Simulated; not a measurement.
# YSbNi, a composed functional: a self-consistent calculation at fixed positions

Program: an electronic-structure code (development build), plane waves with its own PAW datasets. The cell is strained, with displaced atoms. It was generated, and needn't be a real material.

## Input

Lengths are in Å, energies in eV and positions fractional. Keys for the starting density, mixing and convergence are left out.

```yaml
crystal:
  lattice:
    - [0.074528, 3.240561, 3.168158]
    - [3.303742, 0.008965, 3.233722]
    - [3.236019, 3.238401, 0.076688]
  atoms:
    - { symbol: "Y", position: [0.489871, 0.47751, 0.500891] }
    - { symbol: Sb, position: [0.032269, 0.024612, 0.958576] }
    - { symbol: Ni, position: [0.226057, 0.257315, 0.223477], spin: 2.0 }
kpoints:
  mp_grid: { grid: [3, 3, 3], shift: [0, 0, 0] }
magnetization:
  spin_polarized: true
scf:
  occupations: { method: cold, width: 0.1681 }
hamiltonian:
  pseudopotentials: { kind: paw }
  xc:
    exchange: pbe
    correlation: pbe
    exx: [{ coeff: 0.375, omega: 0.47 }, { coeff: 0.108 }]
basis:
  ecutwfc: 420
```

## Result

The hybrid ran on the mesh above. Its free energy and density were then corrected to a 5×5×5 mesh, by adding the change that a PBE run showed between the two meshes.

- Free energy: -16182.3992 eV per cell, -5394.1331 eV per atom (its zero depends on the PAW datasets)
- Valence electrons: 44
- k-points at the start of the run: 14
- Spin: collinear
- Total spin moment of the cell: about -0.1 μB

Electrons near each atom are the smooth valence density's integral over a sphere (radii in Å: Y 1.40, Sb 1.40, Ni 1.38). The spheres may overlap, only waves up to 11 Å⁻¹ are summed, and the values aren't ionic charges. The spin moments are the program's own, from other spheres that don't overlap.

| Atom | Electrons | Spin moment, μB |
|---|---|---|
| Y 1 | 8.91 | 0.00 |
| Sb 2 | 13.25 | 0.00 |
| Ni 3 | 17.78 | -0.06 |

Long-wave Fourier components of the smooth valence density, as the integral over the cell of the density times exp(-iG·r), in electrons:

| h k l | d, Å | Re | Im |
|---|---|---|---|
| 1 1 1 | 3.768 | 0.00 | 12.2 |
| 0 1 0 | 3.754 | 3.20 | -17.6 |
| 1 0 0 | 3.652 | 5.98 | -17.3 |
| 0 0 1 | 3.648 | 6.09 | -12.0 |
| 1 0 1 | 3.235 | 1.58 | -3.59 |
| 0 1 1 | 3.230 | 0.87 | 0.05 |
| 1 1 0 | 3.160 | 0.06 | -3.60 |
| 1 2 1 | 2.311 | 21.6 | 2.16 |
| 1 1 2 | 2.288 | 20.8 | 6.79 |
| 1 -1 0 | 2.284 | 21.8 | 1.69 |
| 2 1 1 | 2.264 | 20.4 | 3.72 |
| 0 1 -1 | 2.257 | 20.9 | -4.64 |
| 1 0 -1 | 2.210 | 20.6 | -2.86 |
| 1 2 2 | 1.970 | 7.08 | -10.5 |

This state isn't known to be the ground state. The atoms' spin moments are those before the correction to the finer mesh.
